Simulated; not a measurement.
# Ce4N4Se4Mo2, a composed functional: a self-consistent calculation at fixed positions

Program: an electronic-structure code (development build), plane waves with its own PAW datasets. The cell is a stack of two films. It was generated, and needn't be a real material.

## Input

Lengths are in Å, energies in eV and positions fractional. Keys for the starting density, mixing and convergence are left out.

```yaml
crystal:
  lattice:
    - [3.392752, -0.006846, -0.065561]
    - [1.702304, -3.137534, -0.077939]
    - [-0.479839, 0.381646, 24.481071]
  atoms:
    - { symbol: Ce, position: [0.852935, 0.739998, 0.033164] }
    - { symbol: Ce, position: [0.005759, 0.168182, 0.15834] }
    - { symbol: Ce, position: [0.355691, 0.417534, 0.286368] }
    - { symbol: Ce, position: [0.797521, 0.821107, 0.40677] }
    - { symbol: "N", position: [0.420005, 0.437091, 0.102152] }
    - { symbol: "N", position: [0.711688, 0.915547, 0.20745] }
    - { symbol: "N", position: [0.998588, 0.143759, 0.34007] }
    - { symbol: "N", position: [0.465787, 0.476609, 0.467309] }
    - { symbol: Se, position: [0.814444, 0.098281, 0.573697] }
    - { symbol: Se, position: [0.03434, 0.566933, 0.794084] }
    - { symbol: Se, position: [0.840064, 0.140109, 0.695021] }
    - { symbol: Se, position: [0.155385, 0.430131, 0.924298] }
    - { symbol: Mo, position: [0.858139, 0.052016, 0.862597] }
    - { symbol: Mo, position: [0.119304, 0.45226, 0.628212] }
kpoints:
  mp_grid: { grid: [6, 6, 1], shift: [0.0, 0.5, 0.5] }
magnetization:
  spin_polarized: false
scf:
  occupations: { method: fermi_dirac, width: 0.0752 }
  lower_state_search: standard
hamiltonian:
  pseudopotentials: { kind: paw }
  xc: { exchange: r2scan, correlation: pbe }
basis:
  ecutwfc: 500
```

## Result

- Free energy: -59749.3242 eV per cell, -4267.8089 eV per atom (its zero depends on the PAW datasets)
- Energy extrapolated to zero smearing: -59749.1942 eV per cell
- Valence electrons: 160
- k-points at the start of the run: 18
- Spin: not polarised

Electrons near each atom are the smooth valence density's integral over a sphere (radii in Å: Ce 1.40, N 1.02, Se 1.40, Mo 1.40). The spheres may overlap, only waves up to 11 Å⁻¹ are summed, and the values aren't ionic charges.

| Atom | Electrons |
|---|---|
| Ce 1 | 9.44 |
| Ce 2 | 9.70 |
| Ce 3 | 9.49 |
| Ce 4 | 9.39 |
| N 5 | 4.89 |
| N 6 | 4.95 |
| N 7 | 4.93 |
| N 8 | 4.55 |
| Se 9 | 15.34 |
| Se 10 | 15.24 |
| Se 11 | 15.15 |
| Se 12 | 15.37 |
| Mo 13 | 12.76 |
| Mo 14 | 12.83 |

Long-wave Fourier components of the smooth valence density, as its integral over the cell times exp(-iG·r), in electrons:

| h k l | d, Å | Re | Im |
|---|---|---|---|
| 0 0 1 | 24.459 | 1.48 | 21.8 |
| 0 0 2 | 12.230 | -9.84 | -1.97 |
| 0 0 3 | 8.153 | 2.14 | 12.6 |
| 0 0 4 | 6.115 | -24.8 | -0.92 |
| 0 0 5 | 4.892 | 4.73 | -3.25 |
| 0 0 6 | 4.077 | -7.70 | 2.90 |
| 0 0 7 | 3.494 | 4.49 | -6.42 |
| 0 1 0 | 3.133 | -5.72 | -20.7 |
| 0 1 -1 | 3.119 | -19.8 | 11.1 |
| 0 1 1 | 3.096 | -3.14 | 1.78 |
| 0 0 8 | 3.057 | -24.6 | -7.71 |
| 0 1 -2 | 3.057 | 8.66 | 15.1 |
| 0 1 2 | 3.013 | -13.9 | -5.15 |
| 1 1 0 | 2.986 | 2.34 | 36.2 |

This state isn't known to be the ground state.
